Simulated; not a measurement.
# O6Ba2MoCo, a composed functional: a self-consistent calculation at fixed positions

Program: an electronic-structure code (development build), plane waves with its own PAW datasets. The cell is a slab in vacuum. It was generated, and needn't be a real material.

## Input

Lengths are in Å, energies in eV and positions fractional. Keys for the starting density, mixing and convergence are left out.

```yaml
crystal:
  lattice:
    - [5.73028, 0.0, 0.0]
    - [0.066801, 5.643563, 0.0]
    - [0.0, 0.0, 16.960508]
  atoms:
    - { symbol: O, position: [0.881426, 0.103269, 0.064721] }
    - { symbol: O, position: [0.65013, 0.370128, 0.183128] }
    - { symbol: O, position: [0.379265, 0.628091, 0.054342] }
    - { symbol: O, position: [0.112452, 0.898004, 0.179941] }
    - { symbol: O, position: [0.635234, 0.893962, 0.186388] }
    - { symbol: O, position: [0.099752, 0.347077, 0.185829] }
    - { symbol: Ba, position: [0.393649, 0.116832, 0.068042] }
    - { symbol: Ba, position: [0.889823, 0.617779, 0.062578] }
    - { symbol: Mo, position: [0.85488, 0.136633, 0.185836] }
    - { symbol: Co, position: [0.387507, 0.637942, 0.184396] }
kpoints:
  mp_grid: { grid: [3, 3, 1], shift: [0.5, 0.5, 0.0] }
magnetization:
  spin_polarized: false
scf:
  occupations: { method: fermi_dirac }
  lower_state_search: "off"
hamiltonian:
  pseudopotentials: { kind: paw }
  xc: { exchange: { rpw86: 0.38, rpbe: 0.62 }, correlation: lyp }
basis:
  ecutwfc: 420
```

## Result

- Free energy: -25489.3537 eV per cell, -2548.9354 eV per atom (its zero depends on the PAW datasets)
- Energy extrapolated to zero smearing: -25489.2628 eV per cell
- Valence electrons: 87
- k-points at the start of the run: 5
- Spin: not polarised

Electrons near each atom are the smooth valence density's integral over a sphere (radii in Å: O 0.95, Ba 1.40, Mo 1.40, Co 1.39). The spheres may overlap, only waves up to 11 Å⁻¹ are summed, and the values aren't ionic charges.

| Atom | Electrons |
|---|---|
| O 1 | 5.61 |
| O 2 | 5.78 |
| O 3 | 5.52 |
| O 4 | 5.63 |
| O 5 | 5.70 |
| O 6 | 5.67 |
| Ba 7 | 7.37 |
| Ba 8 | 7.35 |
| Mo 9 | 13.73 |
| Co 10 | 16.20 |

Long-wave Fourier components of the smooth valence density, as its integral over the cell times exp(-iG·r), in electrons:

| h k l | d, Å | Re | Im |
|---|---|---|---|
| 0 0 1 | 16.960 | 50.3 | -61.9 |
| 0 0 2 | 8.480 | -15.4 | -58.9 |
| 1 0 0 | 5.730 | -2.99 | 0.70 |
| 0 0 3 | 5.654 | -36.7 | -7.47 |
| 0 1 0 | 5.644 | -0.10 | 2.11 |
| 1 0 1 | 5.428 | -0.53 | 2.69 |
| 1 0 -1 | 5.428 | -2.02 | -2.49 |
| 0 1 1 | 5.355 | 1.21 | 1.54 |
| 0 1 -1 | 5.355 | -1.06 | 1.48 |
| 1 0 2 | 4.748 | 2.20 | 1.40 |
| 1 0 -2 | 4.748 | 1.52 | -2.62 |
| 0 1 2 | 4.698 | 1.62 | -0.23 |
| 0 1 -2 | 4.698 | -0.78 | 0.53 |
| 0 0 4 | 4.240 | -3.32 | 23.2 |

This state isn't known to be the ground state.
